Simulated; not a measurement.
# Ag3GeI, PBE: a self-consistent calculation at fixed positions

Program: an electronic-structure code (development build), plane waves with its own PAW datasets. The cell is a known structure type with other elements put in, at an estimated volume. It was generated, and needn't be a real material.

## Input

Lengths are in Å, energies in eV and positions fractional. Keys for the starting density, mixing and convergence are left out.

```yaml
crystal:
  lattice:
    - [4.782126, 0.0, 0.0]
    - [0.0, 4.782126, 0.0]
    - [0.0, 0.0, 4.782126]
  atoms:
    - { symbol: Ag, position: [0.53, 0.8895, 0.0175] }
    - { symbol: Ag, position: [0.0175, 0.53, 0.8895] }
    - { symbol: Ag, position: [0.8895, 0.0175, 0.53] }
    - { symbol: Ge, position: [0.0319, 0.0319, 0.0319] }
    - { symbol: I, position: [0.5, 0.5, 0.5] }
kpoints:
  mp_grid: { grid: [4, 4, 4], shift: [0.5, 0.5, 0.5] }
magnetization:
  spin_polarized: false
scf:
  occupations: { method: gaussian, width: 0.0553 }
  lower_state_search: "off"
hamiltonian:
  pseudopotentials: { kind: paw }
  xc: pbe
basis:
  ecutwfc: 420
```

## Result

- Free energy: -34577.7382 eV per cell, -6915.5476 eV per atom (its zero depends on the PAW datasets)
- Energy extrapolated to zero smearing: -34577.7349 eV per cell
- Valence electrons: 88
- k-points at the start of the run: 12
- Spin: not polarised

Electrons near each atom are the smooth valence density's integral over a sphere (radii in Å: Ag 1.40, Ge 1.40, I 1.40). The spheres may overlap, only waves up to 11 Å⁻¹ are summed, and the values aren't ionic charges.

| Atom | Electrons |
|---|---|
| Ag 1 | 18.15 |
| Ag 2 | 18.15 |
| Ag 3 | 18.15 |
| Ge 4 | 13.32 |
| I 5 | 15.02 |

Long-wave Fourier components of the smooth valence density, as its integral over the cell times exp(-iG·r), in electrons:

| h k l | d, Å | Re | Im |
|---|---|---|---|
| 0 0 1 | 4.782 | 10.6 | 9.06 |
| 0 1 0 | 4.782 | 10.6 | 9.06 |
| 1 0 0 | 4.782 | 10.6 | 9.06 |
| 0 1 1 | 3.381 | 6.97 | 0.91 |
| 0 1 -1 | 3.381 | 8.59 | 19.3 |
| 1 0 1 | 3.381 | 6.97 | 0.91 |
| 1 0 -1 | 3.381 | 8.59 | -19.3 |
| 1 1 0 | 3.381 | 6.97 | 0.91 |
| 1 -1 0 | 3.381 | 8.59 | 19.3 |
| 1 1 1 | 2.761 | -34.5 | -18.8 |
| 1 1 -1 | 2.761 | -24.9 | -6.99 |
| 1 -1 1 | 2.761 | -24.9 | -6.99 |
| 1 -1 -1 | 2.761 | -24.9 | 6.99 |
| 0 0 2 | 2.391 | 37.3 | 0.86 |

This state isn't known to be the ground state.
